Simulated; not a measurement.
# AlO6Li8, r2SCAN: a self-consistent calculation at fixed positions

Program: an electronic-structure code (development build), plane waves with its own PAW datasets. The cell is a slab in vacuum. It was generated, and needn't be a real material.

## Input

Lengths are in Å, energies in eV and positions fractional. Keys for the starting density, mixing and convergence are left out.

```yaml
crystal:
  lattice:
    - [5.844324, 0.0, 0.0]
    - [-2.847887, -4.955819, 0.0]
    - [0.0, 0.0, 21.17277775]
  atoms:
    - { symbol: Al, position: [0.912224, 0.192709, 0.48733001] }
    - { symbol: O, position: [0.067248, 0.110416, 0.57587591] }
    - { symbol: O, position: [0.11008, 0.628021, 0.51196219] }
    - { symbol: O, position: [0.213171, 0.187859, 0.43640069] }
    - { symbol: O, position: [0.722314, 0.261321, 0.4014589] }
    - { symbol: O, position: [0.658316, 0.739575, 0.4658814] }
    - { symbol: O, position: [0.583332, 0.192933, 0.53773351] }
    - { symbol: Li, position: [0.862286, 0.692884, 0.56191344] }
    - { symbol: Li, position: [0.908702, 0.704353, 0.4149908] }
    - { symbol: Li, position: [0.129067, 0.485984, 0.5985411] }
    - { symbol: Li, position: [0.320791, 0.603975, 0.43785734] }
    - { symbol: Li, position: [0.231551, 0.997464, 0.50950424] }
    - { symbol: Li, position: [0.39852, 0.279261, 0.59282834] }
    - { symbol: Li, position: [0.460305, 0.785189, 0.53638915] }
    - { symbol: Li, position: [0.566564, 0.38094, 0.46189865] }
kpoints:
  mp_grid: { grid: [4, 4, 1], shift: [0.0, 0.5, 0.0] }
magnetization:
  spin_polarized: false
scf:
  occupations: { method: fermi_dirac, width: 0.0219 }
  lower_state_search: "off"
hamiltonian:
  pseudopotentials: { kind: paw }
  xc: r2scan
efield:
  axis: 3
  dipole_correction: true
  amplitude: -0.228
basis:
  ecutwfc: 500
```

## Result

- Free energy: -5598.7788 eV per cell, -373.2519 eV per atom (its zero depends on the PAW datasets)
- Energy extrapolated to zero smearing: -5598.7712 eV per cell
- Valence electrons: 63
- k-points at the start of the run: 8
- Spin: not polarised

Electrons near each atom are the smooth valence density's integral over a sphere (radii in Å: Al 1.40, O 0.95, Li 1.40). The spheres may overlap, only waves up to 11 Å⁻¹ are summed, and the values aren't ionic charges.

| Atom | Electrons |
|---|---|
| Al 1 | 1.96 |
| O 2 | 5.65 |
| O 3 | 5.71 |
| O 4 | 5.57 |
| O 5 | 5.40 |
| O 6 | 5.67 |
| O 7 | 5.65 |
| Li 8 | 2.98 |
| Li 9 | 2.89 |
| Li 10 | 2.88 |
| Li 11 | 3.40 |
| Li 12 | 4.24 |
| Li 13 | 4.00 |
| Li 14 | 3.59 |
| Li 15 | 4.31 |

Long-wave Fourier components of the smooth valence density, as its integral over the cell times exp(-iG·r), in electrons:

| h k l | d, Å | Re | Im |
|---|---|---|---|
| 0 0 1 | 21.173 | -57.8 | -0.85 |
| 0 0 2 | 10.586 | 44.0 | 1.32 |
| 0 0 3 | 7.058 | -25.8 | -1.14 |
| 0 0 4 | 5.293 | 8.27 | 0.32 |
| 1 0 0 | 5.067 | 1.13 | -1.55 |
| 1 -1 0 | 5.001 | 2.07 | -4.97 |
| 0 1 0 | 4.956 | -0.20 | -7.64 |
| 1 0 1 | 4.928 | 3.58 | 3.92 |
| 1 0 -1 | 4.928 | -4.78 | -0.45 |
| 1 -1 1 | 4.867 | -2.58 | 5.51 |
| 1 -1 -1 | 4.867 | -1.15 | 3.64 |
| 0 1 1 | 4.825 | -0.12 | 7.37 |
| 0 1 -1 | 4.825 | 0.41 | 4.16 |
| 1 0 2 | 4.571 | -7.34 | -5.85 |

This state isn't known to be the ground state.
